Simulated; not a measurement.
# Sr4Zn4As6, a composed functional: a self-consistent calculation at fixed positions

Program: an electronic-structure code (development build), plane waves with its own PAW datasets. The cell is strained, with displaced atoms. It was generated, and needn't be a real material.

## Input

Lengths are in Å, energies in eV and positions fractional. Keys for the starting density, mixing and convergence are left out.

```yaml
crystal:
  lattice:
    - [0.000112, 4.333527, -0.062876]
    - [8.403918, -2.166551, -0.049797]
    - [-0.974698, 2.308483, -10.105089]
  atoms:
    - { symbol: Sr, position: [0.253141, 0.865095, 0.336183] }
    - { symbol: Sr, position: [0.727587, 0.129087, 0.66648] }
    - { symbol: Sr, position: [0.386625, 0.737606, 0.947271] }
    - { symbol: Sr, position: [0.597796, 0.26091, 0.050007] }
    - { symbol: Zn, position: [0.048395, 0.765354, 0.685947] }
    - { symbol: Zn, position: [0.960964, 0.234025, 0.316719] }
    - { symbol: Zn, position: [0.404641, 0.472437, 0.648685] }
    - { symbol: Zn, position: [0.605674, 0.528785, 0.345869] }
    - { symbol: As, position: [0.065046, 0.026726, 0.876765] }
    - { symbol: As, position: [0.921119, 0.973878, 0.124225] }
    - { symbol: As, position: [0.133612, 0.498192, 0.196998] }
    - { symbol: As, position: [0.847003, 0.499768, 0.794089] }
    - { symbol: As, position: [0.387294, 0.231252, 0.456626] }
    - { symbol: As, position: [0.617376, 0.765203, 0.53796] }
kpoints:
  mp_grid: { grid: [5, 2, 2], shift: [0.0, 0.5, 0.0] }
magnetization:
  spin_polarized: false
scf:
  occupations: { method: fermi_dirac }
  lower_state_search: "off"
hamiltonian:
  pseudopotentials: { kind: paw }
  xc: { exchange: b88, correlation: lda }
basis:
  ecutwfc: 420
```

## Result

- Free energy: -57282.1297 eV per cell, -4091.5807 eV per atom (its zero depends on the PAW datasets)
- Energy extrapolated to zero smearing: -57282.1141 eV per cell
- Valence electrons: 178
- k-points at the start of the run: 10
- Spin: not polarised

Electrons near each atom are the smooth valence density's integral over a sphere (radii in Å: Sr 1.40, Zn 1.40, As 1.40). The spheres may overlap, only waves up to 11 Å⁻¹ are summed, and the values aren't ionic charges.

| Atom | Electrons |
|---|---|
| Sr 1 | 8.05 |
| Sr 2 | 8.06 |
| Sr 3 | 8.00 |
| Sr 4 | 8.00 |
| Zn 5 | 11.18 |
| Zn 6 | 11.18 |
| Zn 7 | 11.13 |
| Zn 8 | 11.13 |
| As 9 | 14.08 |
| As 10 | 14.07 |
| As 11 | 14.15 |
| As 12 | 14.16 |
| As 13 | 14.15 |
| As 14 | 14.15 |

Long-wave Fourier components of the smooth valence density, as its integral over the cell times exp(-iG·r), in electrons:

| h k l | d, Å | Re | Im |
|---|---|---|---|
| 0 0 1 | 10.079 | -13.3 | -0.23 |
| 0 1 0 | 8.373 | -6.96 | 0.10 |
| 0 1 -1 | 6.734 | 28.8 | -0.27 |
| 0 1 1 | 6.182 | -2.26 | -0.37 |
| 0 0 2 | 5.040 | -14.6 | -0.12 |
| 0 1 -2 | 4.494 | 12.2 | -1.43 |
| 0 2 0 | 4.186 | 9.09 | -0.67 |
| 0 1 2 | 4.161 | 33.6 | 1.54 |
| 1 -1 1 | 4.145 | 6.63 | 1.06 |
| 1 0 1 | 4.114 | 21.3 | -1.36 |
| 1 0 0 | 4.104 | 10.7 | 1.52 |
| 1 -1 0 | 4.064 | 19.2 | -1.25 |
| 0 2 -1 | 3.991 | 25.3 | -0.20 |
| 0 2 1 | 3.753 | 37.1 | 0.91 |

This state isn't known to be the ground state.
